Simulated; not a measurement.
# AgSb2F12, r2SCAN: a self-consistent calculation at fixed positions

Program: an electronic-structure code (development build), plane waves with its own PAW datasets. The cell is a known structure type with other elements put in, at an estimated volume, with no exact symmetry. It was generated, and needn't be a real material.

## Input

Lengths are in Å, energies in eV and positions fractional. Keys for the starting density, mixing and convergence are left out.

```yaml
crystal:
  lattice:
    - [5.08284452, 0.02474602, 0.040714]
    - [2.24712428, 4.90555903, -0.02398866]
    - [0.22302046, 2.20095809, 8.38271191]
  atoms:
    - { symbol: Ag, position: [0.490528, 0.502159, 0.501328] }
    - { symbol: Sb, position: [0.735901, 0.006318, 0.229907] }
    - { symbol: Sb, position: [0.276006, 0.974913, 0.769067] }
    - { symbol: F, position: [0.348916, 0.224605, 0.229169] }
    - { symbol: F, position: [0.664327, 0.758596, 0.774479] }
    - { symbol: F, position: [0.772164, 0.219901, 0.368486] }
    - { symbol: F, position: [0.225903, 0.766119, 0.631415] }
    - { symbol: F, position: [0.695881, 0.772593, 0.131036] }
    - { symbol: F, position: [0.310137, 0.230163, 0.870387] }
    - { symbol: F, position: [0.79484, 0.23945, 0.05863] }
    - { symbol: F, position: [0.2008, 0.76762, 0.940818] }
    - { symbol: F, position: [0.69324, 0.761874, 0.436723] }
    - { symbol: F, position: [0.312933, 0.218041, 0.574211] }
    - { symbol: F, position: [0.12283, 0.777361, 0.297902] }
    - { symbol: F, position: [0.874803, 0.192286, 0.719432] }
kpoints:
  mp_grid: { grid: [4, 4, 2], shift: [0.0, 0.5, 0.0] }
magnetization:
  spin_polarized: false
scf:
  occupations: { method: fermi_dirac }
  lower_state_search: "off"
hamiltonian:
  pseudopotentials: { kind: paw }
  xc: r2scan
basis:
  ecutwfc: 500
```

## Result

- Free energy: -30316.9983 eV per cell, -2021.1332 eV per atom (its zero depends on the PAW datasets)
- Energy extrapolated to zero smearing: -30316.9361 eV per cell
- Valence electrons: 133
- k-points at the start of the run: 16
- Spin: not polarised

Electrons near each atom are the smooth valence density's integral over a sphere (radii in Å: Ag 1.40, Sb 1.40, F 0.96). The spheres may overlap, only waves up to 11 Å⁻¹ are summed, and the values aren't ionic charges.

| Atom | Electrons |
|---|---|
| Ag 1 | 18.01 |
| Sb 2 | 14.85 |
| Sb 3 | 14.74 |
| F 4 | 6.80 |
| F 5 | 6.80 |
| F 6 | 6.78 |
| F 7 | 6.80 |
| F 8 | 6.83 |
| F 9 | 6.77 |
| F 10 | 6.79 |
| F 11 | 6.82 |
| F 12 | 6.76 |
| F 13 | 6.79 |
| F 14 | 6.81 |
| F 15 | 6.78 |

Long-wave Fourier components of the smooth valence density, as the integral over the cell of the density times exp(-iG·r), in electrons:

| h k l | d, Å | Re | Im |
|---|---|---|---|
| 0 0 1 | 8.399 | -15.2 | 0.74 |
| 0 1 0 | 4.745 | 17.9 | 2.00 |
| 0 1 1 | 4.649 | 14.8 | -0.80 |
| 1 0 0 | 4.598 | -19.7 | -0.20 |
| 1 1 0 | 4.354 | 14.5 | 2.00 |
| 0 0 2 | 4.200 | -13.1 | 0.60 |
| 1 0 -1 | 4.165 | -13.9 | 2.01 |
| 1 1 1 | 4.137 | 14.8 | 0.05 |
| 1 0 1 | 3.913 | 42.1 | 0.69 |
| 0 1 -1 | 3.755 | 17.5 | -1.29 |
| 1 1 -1 | 3.641 | -39.2 | -2.04 |
| 0 1 2 | 3.616 | -37.9 | -0.34 |
| 1 1 2 | 3.289 | 16.8 | 0.57 |
| 1 0 -2 | 3.222 | -16.3 | -1.97 |

This state isn't known to be the ground state.
